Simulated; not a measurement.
# NaBr6TbCs2, PBE: a self-consistent calculation at fixed positions

Program: an electronic-structure code (development build), plane waves with its own PAW datasets. The cell is a known structure type with other elements put in, then strained and with its atoms displaced. It was generated, and needn't be a real material.

## Input

Lengths are in Å, energies in eV and positions fractional. Keys for the starting density, mixing and convergence are left out.

```yaml
crystal:
  lattice:
    - [-0.004423, 5.947002, 5.779528]
    - [5.66039, 0.214679, 5.560426]
    - [5.783108, 5.850618, 0.09196]
  atoms:
    - { symbol: Na, position: [0.5008, 0.526454, 0.507542] }
    - { symbol: Br, position: [0.783275, 0.233084, 0.278914] }
    - { symbol: Br, position: [0.223073, 0.71551, 0.293067] }
    - { symbol: Br, position: [0.213276, 0.763992, 0.7687] }
    - { symbol: Br, position: [0.755498, 0.251215, 0.752111] }
    - { symbol: Br, position: [0.2446, 0.273606, 0.733008] }
    - { symbol: Br, position: [0.754568, 0.782436, 0.239651] }
    - { symbol: Tb, position: [0.030776, 0.006454, 0.99502] }
    - { symbol: Cs, position: [0.233965, 0.277723, 0.23057] }
    - { symbol: Cs, position: [0.763192, 0.711629, 0.74845] }
kpoints:
  mp_grid: { grid: [3, 3, 3], shift: [0.5, 0.0, 0.5] }
magnetization:
  spin_polarized: false
scf:
  occupations: { method: fermi_dirac }
  lower_state_search: "off"
hamiltonian:
  pseudopotentials: { kind: paw }
  xc: pbe
basis:
  ecutwfc: 420
```

## Result

- Free energy: -39483.1229 eV per cell, -3948.3123 eV per atom (its zero depends on the PAW datasets)
- Energy extrapolated to zero smearing: -39482.6658 eV per cell
- Valence electrons: 88
- k-points at the start of the run: 14
- Spin: not polarised

Electrons near each atom are the smooth valence density's integral over a sphere (radii in Å: Na 1.40, Br 1.40, Tb 1.40, Cs 1.40). The spheres may overlap, only waves up to 11 Å⁻¹ are summed, and the values aren't ionic charges.

| Atom | Electrons |
|---|---|
| Na 1 | 8.26 |
| Br 2 | 6.08 |
| Br 3 | 6.10 |
| Br 4 | 6.13 |
| Br 5 | 6.08 |
| Br 6 | 6.12 |
| Br 7 | 6.10 |
| Tb 8 | 16.77 |
| Cs 9 | 6.67 |
| Cs 10 | 6.67 |

Long-wave Fourier components of the smooth valence density, as its integral over the cell times exp(-iG·r), in electrons:

| h k l | d, Å | Re | Im |
|---|---|---|---|
| 1 0 0 | 6.719 | 13.6 | -2.92 |
| 1 1 1 | 6.707 | 9.28 | -1.26 |
| 0 0 1 | 6.567 | 7.02 | 1.15 |
| 0 1 0 | 6.380 | 5.79 | 0.36 |
| 1 0 1 | 5.784 | 21.9 | -3.64 |
| 0 1 1 | 5.722 | 22.5 | -2.94 |
| 1 1 0 | 5.617 | 21.6 | -1.56 |
| 2 1 1 | 4.145 | 20.4 | -7.05 |
| 1 1 2 | 4.112 | 21.9 | 0.75 |
| 1 0 -1 | 4.056 | 21.4 | -2.23 |
| 1 -1 0 | 4.025 | 21.4 | 0.68 |
| 1 2 1 | 3.962 | 20.5 | -0.41 |
| 0 1 -1 | 3.923 | 21.7 | -0.63 |
| 2 1 2 | 3.543 | 3.71 | -1.81 |

This state isn't known to be the ground state.
